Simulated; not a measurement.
# YV2O8K3, a composed functional: a self-consistent calculation at fixed positions

Program: an electronic-structure code (development build), plane waves with its own PAW datasets. The cell is strained, with displaced atoms. It was generated, and needn't be a real material.

## Input

Lengths are in Å, energies in eV and positions fractional. Keys for the starting density, mixing and convergence are left out.

```yaml
crystal:
  lattice:
    - [5.84871931, 0.01877306, 0.01684523]
    - [-2.9081017, 5.0752882, -0.01854138]
    - [0.02182422, -0.01513765, 7.61277636]
  atoms:
    - { symbol: "Y", position: [3.22e-06, 0.00286011, 0.50400069] }
    - { symbol: V, position: [0.67038372, 0.33118476, 0.74380534] }
    - { symbol: V, position: [0.33386385, 0.67764676, 0.25629356] }
    - { symbol: O, position: [0.6693267, 0.33335761, 0.96172776] }
    - { symbol: O, position: [0.33520996, 0.66848796, 0.04030302] }
    - { symbol: O, position: [0.34670894, 0.16942454, 0.67451648] }
    - { symbol: O, position: [0.82110388, 0.17395976, 0.6781935] }
    - { symbol: O, position: [0.82609558, 0.64893867, 0.67603399] }
    - { symbol: O, position: [0.17483172, 0.35554736, 0.32651199] }
    - { symbol: O, position: [0.17773126, 0.82949683, 0.32623268] }
    - { symbol: O, position: [0.65463049, 0.83211104, 0.32675211] }
    - { symbol: K, position: [0.66918156, 0.33338457, 0.28982511] }
    - { symbol: K, position: [0.3220257, 0.66240312, 0.70242238] }
    - { symbol: K, position: [0.99861225, 0.00303257, 0.00665639] }
kpoints:
  mp_grid: { grid: [4, 4, 3], shift: [0.0, 0.0, 0.5] }
magnetization:
  spin_polarized: false
scf:
  occupations: { method: fermi_dirac, width: 0.0152 }
  lower_state_search: "off"
hamiltonian:
  pseudopotentials: { kind: paw }
  xc: { exchange: { b88: 0.5, pbe: 0.5 }, correlation: lyp }
basis:
  ecutwfc: 420
```

## Result

- Free energy: -18877.9747 eV per cell, -1348.4268 eV per atom (its zero depends on the PAW datasets)
- Energy extrapolated to zero smearing: -18877.9747 eV per cell
- Valence electrons: 112
- k-points at the start of the run: 26
- Spin: not polarised

Electrons near each atom are the smooth valence density's integral over a sphere (radii in Å: Y 1.40, V 1.40, O 0.95, K 1.40). The spheres may overlap, only waves up to 11 Å⁻¹ are summed, and the values aren't ionic charges.

| Atom | Electrons |
|---|---|
| Y 1 | 9.11 |
| V 2 | 15.35 |
| V 3 | 15.31 |
| O 4 | 5.70 |
| O 5 | 5.71 |
| O 6 | 5.76 |
| O 7 | 5.84 |
| O 8 | 5.77 |
| O 9 | 5.75 |
| O 10 | 5.83 |
| O 11 | 5.76 |
| K 12 | 7.87 |
| K 13 | 7.86 |
| K 14 | 7.79 |

Long-wave Fourier components of the smooth valence density, as its integral over the cell times exp(-iG·r), in electrons:

| h k l | d, Å | Re | Im |
|---|---|---|---|
| 0 0 1 | 7.613 | -11.2 | -0.15 |
| 0 1 0 | 5.085 | -3.64 | -0.06 |
| 1 0 0 | 5.084 | -3.88 | 0.12 |
| 1 -1 0 | 5.056 | -6.42 | 0.07 |
| 0 1 -1 | 4.236 | -23.6 | 0.33 |
| 1 0 1 | 4.234 | -23.1 | 1.15 |
| 1 -1 1 | 4.225 | 12.5 | -0.10 |
| 1 0 -1 | 4.222 | 12.3 | 0.08 |
| 0 1 1 | 4.220 | 12.8 | -0.98 |
| 1 -1 -1 | 4.198 | -22.8 | -0.16 |
| 0 0 2 | 3.806 | -25.5 | -1.11 |
| 0 1 -2 | 3.053 | 16.5 | 0.29 |
| 1 0 2 | 3.051 | 16.4 | -0.78 |
| 1 -1 2 | 3.051 | 18.2 | 0.22 |

This state isn't known to be the ground state.
